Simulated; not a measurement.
# Ge2Tb2Ti2, PBE: a self-consistent calculation at fixed positions

Program: an electronic-structure code (development build), plane waves with its own PAW datasets. The cell matches entry 1522161 of the Crystallography Open Database, at 0.979 times its volume per atom.

## Input

Lengths are in Å, energies in eV and positions fractional. Keys for the starting density, mixing and convergence are left out.

```yaml
crystal:
  lattice:
    - [4.029958, 0.0, 0.0]
    - [0.0, 4.029958, 0.0]
    - [0.0, 0.0, 7.618101]
  atoms:
    - { symbol: Ge, position: [0.25, 0.25, 0.2427] }
    - { symbol: Ge, position: [0.75, 0.75, 0.7573] }
    - { symbol: Tb, position: [0.25, 0.25, 0.6526] }
    - { symbol: Tb, position: [0.75, 0.75, 0.3474] }
    - { symbol: Ti, position: [0.75, 0.25, 0.0] }
    - { symbol: Ti, position: [0.25, 0.75, 0.0] }
kpoints:
  mp_grid: { grid: [5, 5, 3], shift: [0.5, 0.5, 0.0] }
magnetization:
  spin_polarized: false
scf:
  occupations: { method: fermi_dirac }
  lower_state_search: "off"
hamiltonian:
  pseudopotentials: { kind: paw }
  xc: pbe
basis:
  ecutwfc: 420
```

## Result

- Free energy: -33470.5255 eV per cell, -5578.4209 eV per atom (its zero depends on the PAW datasets)
- Energy extrapolated to zero smearing: -33469.6752 eV per cell
- Valence electrons: 90
- k-points at the start of the run: 12
- Spin: not polarised

Electrons near each atom are the smooth valence density's integral over a sphere (radii in Å: Ge 1.40, Tb 1.40, Ti 1.40). The spheres may overlap, only waves up to 11 Å⁻¹ are summed, and the values aren't ionic charges.

| Atom | Electrons |
|---|---|
| Ge 1 | 13.15 |
| Ge 2 | 13.15 |
| Tb 3 | 16.91 |
| Tb 4 | 16.91 |
| Ti 5 | 10.93 |
| Ti 6 | 10.93 |

Long-wave Fourier components of the smooth valence density, as its integral over the cell times exp(-iG·r), in electrons:

| h k l | d, Å | Re | Im |
|---|---|---|---|
| 0 0 1 | 7.618 | 3.31 | 0.00 |
| 0 0 2 | 3.809 | -14.1 | 0.00 |
| 0 1 1 | 3.562 | 0.20 | 0.00 |
| 0 1 -1 | 3.562 | -0.20 | 0.00 |
| 1 0 1 | 3.562 | 0.20 | 0.00 |
| 1 0 -1 | 3.562 | -0.20 | 0.00 |
| 1 1 0 | 2.850 | -27.3 | 0.00 |
| 1 -1 0 | 2.850 | 27.3 | 0.00 |
| 0 1 2 | 2.768 | -22.1 | 0.00 |
| 0 1 -2 | 2.768 | 22.1 | 0.00 |
| 1 0 2 | 2.768 | -22.1 | 0.00 |
| 1 0 -2 | 2.768 | 22.1 | 0.00 |
| 1 1 1 | 2.669 | 24.5 | 0.00 |
| 1 1 -1 | 2.669 | 24.5 | 0.00 |

This state isn't known to be the ground state.
